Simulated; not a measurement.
# CaSi3, a composed functional: a self-consistent calculation at fixed positions

Program: an electronic-structure code (development build), plane waves with its own PAW datasets. The cell is a known structure type with other elements put in, at an estimated volume. It was generated, and needn't be a real material.

## Input

Lengths are in Å, energies in eV and positions fractional. Keys for the starting density, mixing and convergence are left out.

```yaml
crystal:
  lattice:
    - [4.228395, 0.0, 0.0]
    - [0.0, 4.228395, 0.0]
    - [0.0, 0.0, 4.228395]
  atoms:
    - { symbol: Ca, position: [0.0, 0.0, 0.0] }
    - { symbol: Si, position: [0.0, 0.5, 0.5] }
    - { symbol: Si, position: [0.5, 0.0, 0.5] }
    - { symbol: Si, position: [0.5, 0.5, 0.0] }
kpoints:
  mp_grid: { grid: [3, 3, 3], shift: [0, 0, 0] }
magnetization:
  spin_polarized: false
scf:
  occupations: { method: fermi_dirac }
hamiltonian:
  pseudopotentials: { kind: paw }
  xc:
    exchange: pbe
    correlation: pbe
    exx: [{ coeff: 0.151, omega: 1.081 }, { coeff: 0.132 }]
basis:
  ecutwfc: 420
```

## Result

The hybrid ran on the mesh above. Its free energy and density were then corrected to a 4×4×4 mesh, by adding the change that a PBE run showed between the two meshes.

- Free energy: -3725.4463 eV per cell, -931.3616 eV per atom (its zero depends on the PAW datasets)
- Valence electrons: 22
- k-points at the start of the run: 4
- Spin: not polarised

Electrons near each atom are the smooth valence density's integral over a sphere (radii in Å: Ca 1.40, Si 1.40). The spheres may overlap, only waves up to 11 Å⁻¹ are summed, and the values aren't ionic charges.

| Atom | Electrons |
|---|---|
| Ca 1 | 8.67 |
| Si 2 | 3.03 |
| Si 3 | 3.03 |
| Si 4 | 3.03 |

Long-wave Fourier components of the smooth valence density, as the integral over the cell of the density times exp(-iG·r), in electrons:

| h k l | d, Å | Re | Im |
|---|---|---|---|
| 0 0 1 | 4.228 | 5.11 | 0.00 |
| 0 1 0 | 4.228 | 5.11 | 0.00 |
| 1 0 0 | 4.228 | 5.11 | 0.00 |
| 0 1 1 | 2.990 | 4.55 | 0.00 |
| 0 1 -1 | 2.990 | 4.55 | 0.00 |
| 1 0 1 | 2.990 | 4.55 | 0.00 |
| 1 0 -1 | 2.990 | 4.55 | 0.00 |
| 1 1 0 | 2.990 | 4.55 | 0.00 |
| 1 -1 0 | 2.990 | 4.55 | 0.00 |
| 1 1 1 | 2.441 | 5.82 | 0.00 |
| 1 1 -1 | 2.441 | 5.82 | 0.00 |
| 1 -1 1 | 2.441 | 5.82 | 0.00 |
| 1 -1 -1 | 2.441 | 5.82 | 0.00 |
| 0 0 2 | 2.114 | 4.11 | 0.00 |

This state isn't known to be the ground state.
